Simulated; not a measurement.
# Cs2NaVCl6, PBE: a self-consistent calculation at fixed positions

Program: an electronic-structure code (development build), plane waves with its own PAW datasets. The cell is a slab in vacuum. It was generated, and needn't be a real material.

## Input

Lengths are in Å, energies in eV and positions fractional. Keys for the starting density, mixing and convergence are left out.

```yaml
crystal:
  lattice:
    - [7.487181, 0.0, 0.0]
    - [3.788063, 6.454075, 0.0]
    - [0.0, 0.0, 15.817003]
  atoms:
    - { symbol: Cs, position: [0.306713, 0.264575, 0.048336] }
    - { symbol: Cs, position: [0.95976, 0.977285, 0.249086] }
    - { symbol: Na, position: [0.62885, 0.618527, 0.149855] }
    - { symbol: V, position: [0.300764, 0.307246, 0.329016] }
    - { symbol: Cl, position: [0.440543, 0.976641, 0.246307] }
    - { symbol: Cl, position: [0.995384, 0.454448, 0.252375] }
    - { symbol: Cl, position: [0.806674, 0.300171, 0.047663] }
    - { symbol: Cl, position: [0.283167, 0.803307, 0.038531] }
    - { symbol: Cl, position: [0.800988, 0.809849, 0.052521] }
    - { symbol: Cl, position: [0.449879, 0.449013, 0.259114] }
kpoints:
  mp_grid: { grid: [3, 3, 1], shift: [0.5, 0.5, 0.0] }
magnetization:
  spin_polarized: false
scf:
  occupations: { method: fermi_dirac }
  lower_state_search: "off"
hamiltonian:
  pseudopotentials: { kind: paw }
  xc: pbe
basis:
  ecutwfc: 420
```

## Result

- Free energy: -22227.5255 eV per cell, -2222.7526 eV per atom (its zero depends on the PAW datasets)
- Energy extrapolated to zero smearing: -22227.2352 eV per cell
- Valence electrons: 82
- k-points at the start of the run: 5
- Spin: not polarised

Electrons near each atom are the smooth valence density's integral over a sphere (radii in Å: Cs 1.40, Na 1.40, V 1.40, Cl 1.28). The spheres may overlap, only waves up to 11 Å⁻¹ are summed, and the values aren't ionic charges.

| Atom | Electrons |
|---|---|
| Cs 1 | 6.67 |
| Cs 2 | 6.67 |
| Na 3 | 8.28 |
| V 4 | 11.97 |
| Cl 5 | 6.17 |
| Cl 6 | 6.21 |
| Cl 7 | 6.11 |
| Cl 8 | 6.08 |
| Cl 9 | 6.09 |
| Cl 10 | 6.26 |

Long-wave Fourier components of the smooth valence density, as the integral over the cell of the density times exp(-iG·r), in electrons:

| h k l | d, Å | Re | Im |
|---|---|---|---|
| 0 0 1 | 15.817 | 27.2 | -55.7 |
| 0 0 2 | 7.909 | -13.3 | -12.5 |
| 1 1 0 | 6.496 | -9.39 | 0.05 |
| 1 0 0 | 6.457 | -7.53 | -7.76 |
| 0 1 0 | 6.454 | -7.09 | -7.79 |
| 1 1 1 | 6.009 | 4.71 | -0.17 |
| 1 1 -1 | 6.009 | 2.43 | -16.9 |
| 1 0 1 | 5.978 | -7.55 | 14.1 |
| 1 0 -1 | 5.978 | 5.66 | 1.58 |
| 0 1 1 | 5.976 | -6.31 | 14.3 |
| 0 1 -1 | 5.976 | 7.76 | 0.77 |
| 0 0 3 | 5.272 | 18.9 | 3.56 |
| 1 1 2 | 5.020 | -7.81 | -8.49 |
| 1 1 -2 | 5.020 | 18.0 | 2.64 |

This state isn't known to be the ground state.
